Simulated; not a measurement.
# O8S2Ni2, a composed functional: a self-consistent calculation at fixed positions

Program: an electronic-structure code (development build), plane waves with its own PAW datasets. The cell is a known structure type with other elements put in, at an estimated volume. It was generated, and needn't be a real material.

## Input

Lengths are in Å, energies in eV and positions fractional. Keys for the starting density, mixing and convergence are left out.

```yaml
crystal:
  lattice:
    - [2.630842, 3.93945, 0.0]
    - [2.630842, -3.93945, 0.0]
    - [0.0, 0.0, -6.181457]
  atoms:
    - { symbol: O, position: [0.718, 0.772, 0.75] }
    - { symbol: O, position: [0.282, 0.228, 0.25] }
    - { symbol: O, position: [0.772, 0.718, 0.25] }
    - { symbol: O, position: [0.228, 0.282, 0.75] }
    - { symbol: O, position: [0.243, 0.757, 0.978] }
    - { symbol: O, position: [0.757, 0.243, 0.478] }
    - { symbol: O, position: [0.757, 0.243, 0.022] }
    - { symbol: O, position: [0.243, 0.757, 0.522] }
    - { symbol: S, position: [0.354, 0.646, 0.75] }
    - { symbol: S, position: [0.646, 0.354, 0.25] }
    - { symbol: Ni, position: [0.0, 0.0, 0.0] }
    - { symbol: Ni, position: [0.0, 0.0, 0.5] }
kpoints:
  mp_grid: { grid: [4, 4, 3], shift: [0.0, 0.0, 0.0] }
magnetization:
  spin_polarized: false
scf:
  occupations: { method: fermi_dirac }
  lower_state_search: "off"
hamiltonian:
  pseudopotentials: { kind: paw }
  xc: { exchange: r2scan, correlation: pbe }
basis:
  ecutwfc: 500
```

## Result

- Free energy: -18039.3922 eV per cell, -1503.2827 eV per atom (its zero depends on the PAW datasets)
- Energy extrapolated to zero smearing: -18039.2799 eV per cell
- Valence electrons: 96
- k-points at the start of the run: 14
- Spin: not polarised

Electrons near each atom are the smooth valence density's integral over a sphere (radii in Å: O 0.95, S 1.32, Ni 1.38). The spheres may overlap, only waves up to 11 Å⁻¹ are summed, and the values aren't ionic charges.

| Atom | Electrons |
|---|---|
| O 1 | 5.83 |
| O 2 | 5.83 |
| O 3 | 5.83 |
| O 4 | 5.83 |
| O 5 | 5.73 |
| O 6 | 5.73 |
| O 7 | 5.73 |
| O 8 | 5.73 |
| S 9 | 7.64 |
| S 10 | 7.64 |
| Ni 11 | 17.95 |
| Ni 12 | 17.95 |

Long-wave Fourier components of the smooth valence density, as its integral over the cell times exp(-iG·r), in electrons:

| h k l | d, Å | Re | Im |
|---|---|---|---|
| 1 0 0 | 4.376 | 26.6 | 0.00 |
| 0 1 0 | 4.376 | 26.6 | 0.00 |
| 1 -1 0 | 3.939 | 26.9 | 0.00 |
| 1 0 1 | 3.571 | 7.26 | 0.00 |
| 1 0 -1 | 3.571 | -7.26 | 0.00 |
| 0 1 1 | 3.571 | -7.26 | 0.00 |
| 0 1 -1 | 3.571 | 7.26 | 0.00 |
| 1 -1 1 | 3.322 | -10.9 | 0.00 |
| 1 -1 -1 | 3.322 | 10.9 | 0.00 |
| 0 0 2 | 3.091 | 22.1 | 0.00 |
| 1 1 0 | 2.631 | 28.3 | 0.00 |
| 1 0 2 | 2.525 | 27.8 | 0.00 |
| 1 0 -2 | 2.525 | 27.8 | 0.00 |
| 0 1 2 | 2.525 | 27.8 | 0.00 |

This state isn't known to be the ground state.
